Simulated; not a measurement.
# AgO3, r2SCAN: a self-consistent calculation at fixed positions

Program: an electronic-structure code (development build), plane waves with its own PAW datasets. The system is an isolated atom, molecule or cluster in a periodic box.

## Input

Lengths are in Å, energies in eV and positions fractional. Keys for the starting density, mixing and convergence are left out.

```yaml
crystal:
  lattice:
    - [10.920761, 0.0, 0.0]
    - [0.0, 10.920761, 0.0]
    - [0.0, 0.0, 10.920761]
  atoms:
    - { symbol: Ag, position: [0.5, 0.5, 0.5], spin: 0.25 }
    - { symbol: O, position: [0.668252354, 0.5, 0.569120896], spin: 0.25 }
    - { symbol: O, position: [0.415873823, 0.645710813, 0.569120896], spin: 0.25 }
    - { symbol: O, position: [0.415873823, 0.354289187, 0.569120896], spin: 0.25 }
kpoints:
  mp_grid: { grid: [1, 1, 1], shift: [0.0, 0.0, 0.0] }
magnetization:
  spin_polarized: true
scf:
  occupations: { method: fermi_dirac }
hamiltonian:
  pseudopotentials: { kind: paw }
  xc: r2scan
basis:
  ecutwfc: 500
```

## Result

- Free energy: -9295.3587 eV per cell, -2323.8397 eV per atom (its zero depends on the PAW datasets)
- Energy extrapolated to zero smearing: -9295.3572 eV per cell
- Valence electrons: 37
- k-points at the start of the run: 1 (the crystal's symmetry wasn't imposed)
- Spin: collinear
- Total spin moment of the cell: about 5.0 μB

Electrons near each atom are the smooth valence density's integral over a sphere (radii in Å: Ag 1.40, O 0.95). The spheres may overlap, only waves up to 11 Å⁻¹ are summed, and the values aren't ionic charges. The spin moments are the program's own, from other spheres that don't overlap.

| Atom | Electrons | Spin moment, μB |
|---|---|---|
| Ag 1 | 18.24 | 0.60 |
| O 2 | 5.27 | 1.27 |
| O 3 | 5.27 | 1.27 |
| O 4 | 5.27 | 1.27 |

Long-wave Fourier components of the smooth valence density, as its integral over the cell times exp(-iG·r), in electrons:

| h k l | d, Å | Re | Im |
|---|---|---|---|
| 0 0 1 | 10.921 | -34.2 | 7.65 |
| 0 1 0 | 10.921 | -31.1 | 0.00 |
| 1 0 0 | 10.921 | -31.1 | -0.82 |
| 0 1 1 | 7.722 | 29.0 | -5.50 |
| 0 1 -1 | 7.722 | 29.0 | 5.48 |
| 1 0 1 | 7.722 | 29.4 | -4.76 |
| 1 0 -1 | 7.722 | 28.7 | 6.21 |
| 1 1 0 | 7.722 | 26.2 | -1.49 |
| 1 -1 0 | 7.722 | 26.2 | -1.50 |
| 1 1 1 | 6.305 | -24.0 | 5.00 |
| 1 1 -1 | 6.305 | -25.3 | -2.40 |
| 1 -1 1 | 6.305 | -24.1 | 5.03 |
| 1 -1 -1 | 6.305 | -25.3 | -2.37 |
| 0 0 2 | 5.460 | 27.0 | -12.8 |

This state isn't known to be the ground state.
